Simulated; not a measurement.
# KHGeGa, PBE: a self-consistent calculation at fixed positions

Program: an electronic-structure code (development build), plane waves with its own PAW datasets. The cell is a known structure type with other elements put in, then strained and with its atoms displaced. It was generated, and needn't be a real material.

## Input

Lengths are in Å, energies in eV and positions fractional. Keys for the starting density, mixing and convergence are left out.

```yaml
crystal:
  lattice:
    - [4.403722, 0.038214, -0.002573]
    - [-2.168766, 3.729527, 0.021648]
    - [-0.003028, 0.027671, 5.090687]
  atoms:
    - { symbol: K, position: [0.006924, 0.999792, 0.998149] }
    - { symbol: H, position: [0.664893, 0.329564, 0.904593] }
    - { symbol: Ge, position: [0.358476, 0.688945, 0.436872] }
    - { symbol: Ga, position: [0.657818, 0.3511, 0.553604] }
kpoints:
  mp_grid: { grid: [5, 5, 4], shift: [0.5, 0.0, 0.5] }
magnetization:
  spin_polarized: false
scf:
  occupations: { method: fermi_dirac }
  lower_state_search: "off"
hamiltonian:
  pseudopotentials: { kind: paw }
  xc: pbe
basis:
  ecutwfc: 420
```

## Result

- Free energy: -9631.5971 eV per cell, -2407.8993 eV per atom (its zero depends on the PAW datasets)
- Energy extrapolated to zero smearing: -9631.5474 eV per cell
- Valence electrons: 37
- k-points at the start of the run: 50
- Spin: not polarised

Electrons near each atom are the smooth valence density's integral over a sphere (radii in Å: K 1.40, H 0.66, Ge 1.40, Ga 1.40). The spheres may overlap, only waves up to 11 Å⁻¹ are summed, and the values aren't ionic charges.

| Atom | Electrons |
|---|---|
| K 1 | 7.89 |
| H 2 | 0.63 |
| Ge 3 | 12.83 |
| Ga 4 | 12.05 |

Long-wave Fourier components of the smooth valence density, as its integral over the cell times exp(-iG·r), in electrons:

| h k l | d, Å | Re | Im |
|---|---|---|---|
| 0 0 1 | 5.090 | -13.9 | -0.38 |
| 1 0 0 | 3.826 | -6.83 | 0.50 |
| 1 -1 0 | 3.768 | -3.23 | -0.97 |
| 0 1 0 | 3.748 | -4.47 | 1.20 |
| 1 0 1 | 3.065 | 9.41 | 0.61 |
| 1 0 -1 | 3.052 | 21.0 | -0.51 |
| 1 -1 -1 | 3.038 | 5.66 | -1.15 |
| 0 1 1 | 3.034 | 19.5 | -2.42 |
| 1 -1 1 | 3.019 | 18.5 | 0.12 |
| 0 1 -1 | 3.003 | 6.94 | -1.37 |
| 0 0 2 | 2.545 | 17.1 | 1.85 |
| 2 -1 0 | 2.202 | 18.9 | -0.02 |
| 1 1 0 | 2.190 | 18.8 | -2.82 |
| 1 -2 0 | 2.157 | 18.4 | 2.77 |

This state isn't known to be the ground state.
